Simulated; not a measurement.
# S8P8, a composed functional: a self-consistent calculation at fixed positions

Program: an electronic-structure code (development build), plane waves with its own PAW datasets. The cell is a crystal's, with a point defect. It was generated, and needn't be a real material.

## Input

Lengths are in Å, energies in eV and positions fractional. Keys for the starting density, mixing and convergence are left out.

```yaml
crystal:
  lattice:
    - [4.879979, 4.498662, -0.015279]
    - [4.909222, -4.530245, 0.021536]
    - [1.916419, 0.028523, -8.534005]
  atoms:
    - { symbol: S, position: [0.521291, 0.470135, 0.260087] }
    - { symbol: S, position: [0.448469, 0.546016, 0.755775] }
    - { symbol: P, position: [0.548688, 0.771636, 0.108418] }
    - { symbol: P, position: [0.215527, 0.454588, 0.394993] }
    - { symbol: P, position: [0.480328, 0.248166, 0.861039] }
    - { symbol: P, position: [0.759546, 0.534357, 0.646989] }
    - { symbol: S, position: [0.053823, 0.946438, 0.271736] }
    - { symbol: S, position: [0.947997, 0.099435, 0.768016] }
    - { symbol: P, position: [0.462399, 0.920745, 0.35283] }
    - { symbol: S, position: [0.092773, 0.487182, 0.177828] }
    - { symbol: S, position: [0.484603, 0.095138, 0.680387] }
    - { symbol: S, position: [0.884545, 0.519553, 0.833005] }
    - { symbol: P, position: [0.215312, 0.794182, 0.422235] }
    - { symbol: S, position: [0.190586, 0.775915, 0.069641] }
    - { symbol: P, position: [0.824062, 0.174569, 0.561728] }
    - { symbol: P, position: [0.799738, 0.196601, 0.948617] }
kpoints:
  mp_grid: { grid: [3, 3, 2], shift: [0.5, 0.0, 0.5] }
magnetization:
  spin_polarized: false
scf:
  occupations: { method: fermi_dirac, width: 0.0135 }
  lower_state_search: "off"
hamiltonian:
  pseudopotentials: { kind: paw }
  xc: { exchange: r2scan, correlation: pbe }
basis:
  ecutwfc: 500
```

## Result

- Free energy: -13316.4841 eV per cell, -832.2803 eV per atom (its zero depends on the PAW datasets)
- Energy extrapolated to zero smearing: -13316.4841 eV per cell
- Valence electrons: 88
- k-points at the start of the run: 9
- Spin: not polarised

Electrons near each atom are the smooth valence density's integral over a sphere (radii in Å: S 1.32, P 1.39). The spheres may overlap, only waves up to 11 Å⁻¹ are summed, and the values aren't ionic charges.

| Atom | Electrons |
|---|---|
| S 1 | 5.39 |
| S 2 | 5.55 |
| P 3 | 4.27 |
| P 4 | 4.64 |
| P 5 | 5.04 |
| P 6 | 4.97 |
| S 7 | 5.52 |
| S 8 | 5.82 |
| P 9 | 4.84 |
| S 10 | 5.41 |
| S 11 | 5.44 |
| S 12 | 5.61 |
| P 13 | 5.49 |
| S 14 | 5.32 |
| P 15 | 4.43 |
| P 16 | 4.94 |

Long-wave Fourier components of the smooth valence density, as its integral over the cell times exp(-iG·r), in electrons:

| h k l | d, Å | Re | Im |
|---|---|---|---|
| 0 0 1 | 8.535 | 0.97 | 1.33 |
| 0 1 0 | 6.588 | -5.25 | -0.23 |
| 1 0 0 | 6.535 | -2.31 | -2.21 |
| 1 0 1 | 5.628 | -13.8 | -0.36 |
| 0 1 1 | 5.624 | 11.4 | 0.86 |
| 0 1 -1 | 4.884 | -16.6 | 1.29 |
| 1 0 -1 | 4.839 | 16.7 | 4.11 |
| 1 1 0 | 4.776 | 12.7 | -0.66 |
| 1 1 1 | 4.620 | 2.49 | -1.00 |
| 1 -1 0 | 4.514 | -7.93 | 0.04 |
| 0 0 2 | 4.268 | -14.9 | 2.37 |
| 1 -1 1 | 4.004 | 2.28 | 0.05 |
| 1 -1 -1 | 3.977 | -4.19 | -0.27 |
| 1 0 2 | 3.858 | 5.22 | 0.55 |

This state isn't known to be the ground state.
